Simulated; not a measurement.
# Cu2H4S8, a composed functional: a self-consistent calculation at fixed positions

Program: an electronic-structure code (development build), plane waves with its own PAW datasets. The cell is a known structure type with other elements put in, at an estimated volume. It was generated, and needn't be a real material.

## Input

Lengths are in Å, energies in eV and positions fractional. Keys for the starting density, mixing and convergence are left out.

```yaml
crystal:
  lattice:
    - [0.0, 4.63996818, 4.63996818]
    - [4.63996818, 0.0, 4.63996818]
    - [4.63996818, 4.63996818, 0.0]
  atoms:
    - { symbol: Cu, position: [0.0, 0.0, 0.0] }
    - { symbol: Cu, position: [0.25, 0.25, 0.25] }
    - { symbol: H, position: [0.125, 0.125, 0.125] }
    - { symbol: H, position: [0.625, 0.125, 0.125] }
    - { symbol: H, position: [0.125, 0.125, 0.625] }
    - { symbol: H, position: [0.125, 0.625, 0.125] }
    - { symbol: S, position: [0.375, 0.375, 0.375] }
    - { symbol: S, position: [0.375, 0.875, 0.875] }
    - { symbol: S, position: [0.375, 0.375, 0.875] }
    - { symbol: S, position: [0.875, 0.375, 0.875] }
    - { symbol: S, position: [0.875, 0.375, 0.375] }
    - { symbol: S, position: [0.875, 0.875, 0.875] }
    - { symbol: S, position: [0.375, 0.875, 0.375] }
    - { symbol: S, position: [0.875, 0.875, 0.375] }
kpoints:
  mp_grid: { grid: [4, 4, 4], shift: [0.0, 0.0, 0.0] }
magnetization:
  spin_polarized: false
scf:
  occupations: { method: cold, width: 0.0759 }
  lower_state_search: "off"
hamiltonian:
  pseudopotentials: { kind: paw }
  xc: { exchange: { b88: 0.84, pbe: 0.16 }, correlation: lyp }
basis:
  ecutwfc: 420
```

## Result

- Free energy: -20559.5277 eV per cell, -1468.5377 eV per atom (its zero depends on the PAW datasets)
- Energy extrapolated to zero smearing: -20559.5299 eV per cell
- Valence electrons: 90
- k-points at the start of the run: 8
- Spin: not polarised

Electrons near each atom are the smooth valence density's integral over a sphere (radii in Å: Cu 1.40, H 0.66, S 1.32). The spheres may overlap, only waves up to 11 Å⁻¹ are summed, and the values aren't ionic charges.

| Atom | Electrons |
|---|---|
| Cu 1 | 20.21 |
| Cu 2 | 20.21 |
| H 3 | 0.47 |
| H 4 | 0.47 |
| H 5 | 0.47 |
| H 6 | 0.47 |
| S 7 | 5.24 |
| S 8 | 5.24 |
| S 9 | 5.24 |
| S 10 | 5.24 |
| S 11 | 5.24 |
| S 12 | 5.24 |
| S 13 | 5.24 |
| S 14 | 5.24 |

Long-wave Fourier components of the smooth valence density, as its integral over the cell times exp(-iG·r), in electrons:

| h k l | d, Å | Re | Im |
|---|---|---|---|
| 0 0 1 | 5.358 | 18.3 | -18.3 |
| 0 1 0 | 5.358 | 18.3 | -18.3 |
| 1 0 0 | 5.358 | 18.3 | -18.3 |
| 1 1 1 | 5.358 | 18.3 | 18.3 |
| 0 1 -1 | 3.281 | 29.9 | 0.00 |
| 1 0 -1 | 3.281 | 29.9 | 0.00 |
| 1 1 2 | 3.281 | 29.9 | 0.00 |
| 1 2 1 | 3.281 | 29.9 | 0.00 |
| 1 -1 0 | 3.281 | 29.9 | 0.00 |
| 2 1 1 | 3.281 | 29.9 | 0.00 |
| 0 1 2 | 2.798 | 13.3 | 13.3 |
| 0 2 1 | 2.798 | 13.3 | 13.3 |
| 1 0 2 | 2.798 | 13.3 | 13.3 |
| 1 1 -1 | 2.798 | 13.3 | -13.3 |

This state isn't known to be the ground state.
